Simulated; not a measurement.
# O6V4, PBE: a self-consistent calculation at fixed positions

Program: an electronic-structure code (development build), plane waves with its own PAW datasets. The cell matches entry 1539770 of the Crystallography Open Database, at 1.000 times its volume per atom.

## Input

Lengths are in Å, energies in eV and positions fractional. Keys for the starting density, mixing and convergence are left out.

```yaml
crystal:
  lattice:
    - [4.3, 2.501, 0.0]
    - [4.3, -2.501, 0.0]
    - [5.57146, 0.0, -4.64691]
  atoms:
    - { symbol: O, position: [0.193, 0.503, 0.245] }
    - { symbol: O, position: [0.497, 0.807, 0.255] }
    - { symbol: O, position: [0.807, 0.497, 0.755] }
    - { symbol: O, position: [0.503, 0.193, 0.745] }
    - { symbol: O, position: [0.191, 0.809, 0.75] }
    - { symbol: O, position: [0.809, 0.191, 0.25] }
    - { symbol: V, position: [0.7717, 0.7701, 0.9553] }
    - { symbol: V, position: [0.2299, 0.2283, 0.5447] }
    - { symbol: V, position: [0.2283, 0.2299, 0.0447] }
    - { symbol: V, position: [0.7701, 0.7717, 0.4553] }
kpoints:
  mp_grid: { grid: [5, 5, 4], shift: [0.5, 0.5, 0.5] }
magnetization:
  spin_polarized: false
scf:
  occupations: { method: fermi_dirac }
  lower_state_search: "off"
hamiltonian:
  pseudopotentials: { kind: paw }
  xc: pbe
basis:
  ecutwfc: 420
```

## Result

- Free energy: -15052.0307 eV per cell, -1505.2031 eV per atom (its zero depends on the PAW datasets)
- Energy extrapolated to zero smearing: -15051.9178 eV per cell
- Valence electrons: 88
- k-points at the start of the run: 30
- Spin: not polarised

Electrons near each atom are the smooth valence density's integral over a sphere (radii in Å: O 0.95, V 1.40). The spheres may overlap, only waves up to 11 Å⁻¹ are summed, and the values aren't ionic charges.

| Atom | Electrons |
|---|---|
| O 1 | 5.74 |
| O 2 | 5.74 |
| O 3 | 5.74 |
| O 4 | 5.74 |
| O 5 | 6.23 |
| O 6 | 6.23 |
| V 7 | 14.33 |
| V 8 | 14.33 |
| V 9 | 14.33 |
| V 10 | 14.33 |

Long-wave Fourier components of the smooth valence density, as its integral over the cell times exp(-iG·r), in electrons:

| h k l | d, Å | Re | Im |
|---|---|---|---|
| 1 0 1 | 4.109 | 0.22 | 0.00 |
| 0 1 1 | 4.109 | -0.22 | 0.00 |
| 1 0 0 | 3.703 | 2.14 | 0.00 |
| 0 1 0 | 3.703 | 2.14 | 0.00 |
| 1 1 2 | 3.603 | -37.8 | 0.00 |
| 1 1 0 | 2.754 | -27.4 | 0.00 |
| 0 1 2 | 2.690 | -10.9 | 0.00 |
| 1 0 2 | 2.690 | -10.9 | 0.00 |
| 1 -1 0 | 2.501 | 17.3 | 0.00 |
| 1 2 2 | 2.486 | -6.76 | 0.00 |
| 2 1 2 | 2.486 | -6.76 | 0.00 |
| 0 1 -1 | 2.362 | -0.59 | 0.00 |
| 1 0 -1 | 2.362 | 0.59 | 0.00 |
| 0 0 2 | 2.324 | 1.15 | 0.00 |

This state isn't known to be the ground state.
